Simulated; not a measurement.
# Al2ZnSe4, a composed functional: a self-consistent calculation at fixed positions

Program: an electronic-structure code (development build), plane waves with its own PAW datasets. The cell is a known structure type with other elements put in, then strained and with its atoms displaced. It was generated, and needn't be a real material.

## Input

Lengths are in Å, energies in eV and positions fractional. Keys for the starting density, mixing and convergence are left out.

```yaml
crystal:
  lattice:
    - [0.021182, 5.641507, 0.014321]
    - [5.625532, 0.021182, 0.056787]
    - [2.765524, 2.81676, -5.775499]
  atoms:
    - { symbol: Al, position: [0.482042, 0.493789, 0.016323] }
    - { symbol: Zn, position: [0.994148, 0.011749, 0.997517] }
    - { symbol: Al, position: [0.755973, 0.259253, 0.505457] }
    - { symbol: Se, position: [0.37856, 0.385528, 0.75298] }
    - { symbol: Se, position: [0.631489, 0.117538, 0.255171] }
    - { symbol: Se, position: [0.86271, 0.877838, 0.752179] }
    - { symbol: Se, position: [0.115435, 0.633883, 0.246435] }
kpoints:
  mp_grid: { grid: [4, 4, 3], shift: [0.5, 0.0, 0.5] }
magnetization:
  spin_polarized: false
scf:
  occupations: { method: fermi_dirac }
  lower_state_search: "off"
hamiltonian:
  pseudopotentials: { kind: paw }
  xc: { exchange: { b88: 0.42, slater: 0.58 }, correlation: pbe }
basis:
  ecutwfc: 420
```

## Result

- Free energy: -25906.5786 eV per cell, -3700.9398 eV per atom (its zero depends on the PAW datasets)
- Energy extrapolated to zero smearing: -25906.5786 eV per cell
- Valence electrons: 82
- k-points at the start of the run: 24
- Spin: not polarised

Electrons near each atom are the smooth valence density's integral over a sphere (radii in Å: Al 1.40, Zn 1.40, Se 1.40). The spheres may overlap, only waves up to 11 Å⁻¹ are summed, and the values aren't ionic charges.

| Atom | Electrons |
|---|---|
| Al 1 | 2.07 |
| Zn 2 | 11.33 |
| Al 3 | 2.10 |
| Se 4 | 15.05 |
| Se 5 | 15.03 |
| Se 6 | 15.03 |
| Se 7 | 15.07 |

Long-wave Fourier components of the smooth valence density, as its integral over the cell times exp(-iG·r), in electrons:

| h k l | d, Å | Re | Im |
|---|---|---|---|
| 0 0 1 | 5.810 | 10.9 | 0.08 |
| 0 1 0 | 5.103 | 9.21 | -0.83 |
| 1 0 0 | 5.085 | 8.78 | 3.65 |
| 1 0 1 | 5.065 | 9.14 | -3.52 |
| 0 1 1 | 5.023 | 8.77 | 0.01 |
| 1 1 1 | 3.998 | 9.46 | 0.78 |
| 1 -1 0 | 3.968 | 9.34 | 2.51 |
| 1 1 0 | 3.321 | 10.3 | 46.0 |
| 1 -1 1 | 3.293 | 8.54 | 47.0 |
| 1 1 2 | 3.267 | 8.76 | -45.9 |
| 1 -1 -1 | 3.261 | 12.3 | -44.7 |
| 0 1 -1 | 3.220 | 7.23 | 1.13 |
| 1 0 -1 | 3.201 | 8.51 | 0.83 |
| 1 0 2 | 3.186 | 7.39 | -1.53 |

This state isn't known to be the ground state.
